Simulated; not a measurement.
# CsF, PBE: a self-consistent calculation at fixed positions

Program: an electronic-structure code (development build), plane waves with its own PAW datasets. The cell matches entry 9008621 of the Crystallography Open Database, at 0.980 times its volume per atom.

## Input

Lengths are in Å, energies in eV and positions fractional. Keys for the starting density, mixing and convergence are left out.

```yaml
crystal:
  lattice:
    - [0.0, 2.983501, 2.983501]
    - [2.983501, 0.0, 2.983501]
    - [2.983501, 2.983501, 0.0]
  atoms:
    - { symbol: Cs, position: [0.0, 0.0, 0.0] }
    - { symbol: F, position: [0.5, 0.5, 0.5] }
kpoints:
  mp_grid: { grid: [5, 5, 5], shift: [0.0, 0.0, 0.0] }
magnetization:
  spin_polarized: false
scf:
  occupations: { method: fermi_dirac }
  lower_state_search: "off"
hamiltonian:
  pseudopotentials: { kind: paw }
  xc: pbe
basis:
  ecutwfc: 420
```

## Result

- Free energy: -6481.6024 eV per cell, -3240.8012 eV per atom (its zero depends on the PAW datasets)
- Energy extrapolated to zero smearing: -6481.6024 eV per cell
- Valence electrons: 16
- k-points at the start of the run: 10
- Spin: not polarised

Electrons near each atom are the smooth valence density's integral over a sphere (radii in Å: Cs 1.40, F 0.96). The spheres may overlap, only waves up to 11 Å⁻¹ are summed, and the values aren't ionic charges.

| Atom | Electrons |
|---|---|
| Cs 1 | 6.71 |
| F 2 | 6.67 |

Long-wave Fourier components of the smooth valence density, as its integral over the cell times exp(-iG·r), in electrons:

| h k l | d, Å | Re | Im |
|---|---|---|---|
| 0 0 1 | 3.445 | -2.13 | 0.00 |
| 0 1 0 | 3.445 | -2.13 | 0.00 |
| 1 0 0 | 3.445 | -2.13 | 0.00 |
| 1 1 1 | 3.445 | -2.13 | 0.00 |
| 0 1 1 | 2.983 | 8.58 | 0.00 |
| 1 0 1 | 2.983 | 8.58 | 0.00 |
| 1 1 0 | 2.983 | 8.58 | 0.00 |
| 1 -1 0 | 2.110 | 5.08 | 0.00 |
| 0 1 -1 | 2.110 | 5.08 | 0.00 |
| 1 0 -1 | 2.110 | 5.08 | 0.00 |
| 1 2 1 | 2.110 | 5.08 | 0.00 |
| 2 1 1 | 2.110 | 5.08 | 0.00 |
| 1 1 2 | 2.110 | 5.08 | 0.00 |
| 0 2 1 | 1.799 | -3.31 | 0.00 |

This state isn't known to be the ground state.
